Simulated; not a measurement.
# CsTiO3, HSE06: a self-consistent calculation at fixed positions

Program: an electronic-structure code (development build), plane waves with its own PAW datasets. The cell is a known structure type with other elements put in, at an estimated volume. It was generated, and needn't be a real material.

## Input

Lengths are in Å, energies in eV and positions fractional. Keys for the starting density, mixing and convergence are left out.

```yaml
crystal:
  lattice:
    - [4.12482817, 0.0, 0.0]
    - [0.0, 4.12482817, 0.0]
    - [0.0, 0.0, 4.15847385]
  atoms:
    - { symbol: Cs, position: [0.0, 0.0, 0.0], spin: 0.0 }
    - { symbol: Ti, position: [0.5, 0.5, 0.522], spin: 1.0 }
    - { symbol: O, position: [0.5, 0.5, 0.979], spin: 0.0 }
    - { symbol: O, position: [0.5, 0.0, 0.488], spin: 0.0 }
    - { symbol: O, position: [0.0, 0.5, 0.488], spin: 0.0 }
kpoints:
  mp_grid: { grid: [5, 5, 4], shift: [0, 0, 0] }
magnetization:
  spin_polarized: true
scf:
  occupations: { method: fermi_dirac }
hamiltonian:
  pseudopotentials: { kind: paw }
  xc: hse06
basis:
  ecutwfc: 420
```

## Result

- Free energy: -9878.2747 eV per cell, -1975.6549 eV per atom (its zero depends on the PAW datasets)
- Energy extrapolated to zero smearing: -9878.2659 eV per cell
- Valence electrons: 39
- k-points at the start of the run: 18
- Spin: collinear
- Total spin moment of the cell: about -1.0 μB

Electrons near each atom are the smooth valence density's integral over a sphere (radii in Å: Cs 1.40, Ti 1.40, O 0.95). The spheres may overlap, only waves up to 11 Å⁻¹ are summed, and the values aren't ionic charges. The spin moments are the program's own, from other spheres that don't overlap.

| Atom | Electrons | Spin moment, μB |
|---|---|---|
| Cs 1 | 6.79 | -0.05 |
| Ti 2 | 11.22 | 0.13 |
| O 3 | 5.67 | -0.05 |
| O 4 | 5.57 | -0.52 |
| O 5 | 5.57 | -0.52 |

Long-wave Fourier components of the smooth valence density, as its integral over the cell times exp(-iG·r), in electrons:

| h k l | d, Å | Re | Im |
|---|---|---|---|
| 0 0 1 | 4.159 | -8.64 | 1.16 |
| 0 1 0 | 4.125 | -9.02 | 0.00 |
| 1 0 0 | 4.125 | -9.02 | 0.00 |
| 0 1 1 | 2.929 | 5.31 | -1.59 |
| 0 1 -1 | 2.929 | 5.31 | 1.59 |
| 1 0 1 | 2.929 | 5.31 | -1.59 |
| 1 0 -1 | 2.929 | 5.31 | 1.59 |
| 1 1 0 | 2.917 | 5.36 | 0.00 |
| 1 -1 0 | 2.917 | 5.36 | 0.00 |
| 1 1 1 | 2.388 | 6.93 | 1.89 |
| 1 1 -1 | 2.388 | 6.93 | -1.89 |
| 1 -1 1 | 2.388 | 6.93 | 1.89 |
| 1 -1 -1 | 2.388 | 6.93 | -1.89 |
| 0 0 2 | 2.079 | 14.7 | 0.45 |

This state isn't known to be the ground state. A hybrid can settle in a wrong state on a partly filled d or f shell, so these values are doubtful.
